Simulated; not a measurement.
# La, PBE: a self-consistent calculation at fixed positions

Program: an electronic-structure code (development build), plane waves with its own PAW datasets. The cell is a known structure type with other elements put in, then strained and with its atoms displaced. It was generated, and needn't be a real material.

## Input

Lengths are in Å, energies in eV and positions fractional. Keys for the starting density, mixing and convergence are left out.

```yaml
crystal:
  lattice:
    - [-2.534245, 2.296251, 2.305506]
    - [2.506512, -2.338845, 2.320367]
    - [2.579727, 2.384327, -2.348101]
  atoms:
    - { symbol: La, position: [0.991617, 0.020128, 0.005519] }
kpoints:
  mp_grid: { grid: [6, 5, 5], shift: [0.0, 0.0, 0.0] }
magnetization:
  spin_polarized: false
scf:
  occupations: { method: fermi_dirac }
  lower_state_search: "off"
hamiltonian:
  pseudopotentials: { kind: paw }
  xc: pbe
basis:
  ecutwfc: 420
```

## Result

- Free energy: -6249.6401 eV per cell, -6249.6401 eV per atom (its zero depends on the PAW datasets)
- Energy extrapolated to zero smearing: -6249.5828 eV per cell
- Valence electrons: 11
- k-points at the start of the run: 76
- Spin: not polarised

Electrons near each atom are the smooth valence density's integral over a sphere (radii in Å: La 1.40). The spheres may overlap, only waves up to 11 Å⁻¹ are summed, and the values aren't ionic charges.

| Atom | Electrons |
|---|---|
| La 1 | 8.08 |

Long-wave Fourier components of the smooth valence density, as its integral over the cell times exp(-iG·r), in electrons:

| h k l | d, Å | Re | Im |
|---|---|---|---|
| 0 0 1 | 3.476 | 4.86 | -0.17 |
| 1 0 -1 | 3.441 | 4.78 | 0.42 |
| 1 -1 0 | 3.412 | 4.67 | 0.85 |
| 0 1 0 | 3.403 | 4.69 | -0.60 |
| 0 1 -1 | 3.320 | 4.56 | -0.42 |
| 1 0 0 | 3.260 | 4.46 | 0.23 |
| 1 -1 -1 | 2.543 | 2.91 | 0.63 |
| 1 -1 1 | 2.340 | 2.45 | 0.36 |
| 1 1 -1 | 2.312 | 2.40 | -0.09 |
| 1 0 -2 | 2.039 | 1.58 | 0.19 |
| 0 1 1 | 2.010 | 1.47 | -0.24 |
| 2 -1 -1 | 2.000 | 1.41 | 0.39 |
| 1 -2 0 | 1.998 | 1.39 | 0.44 |
| 0 1 -2 | 1.959 | 1.34 | -0.08 |

This state isn't known to be the ground state.
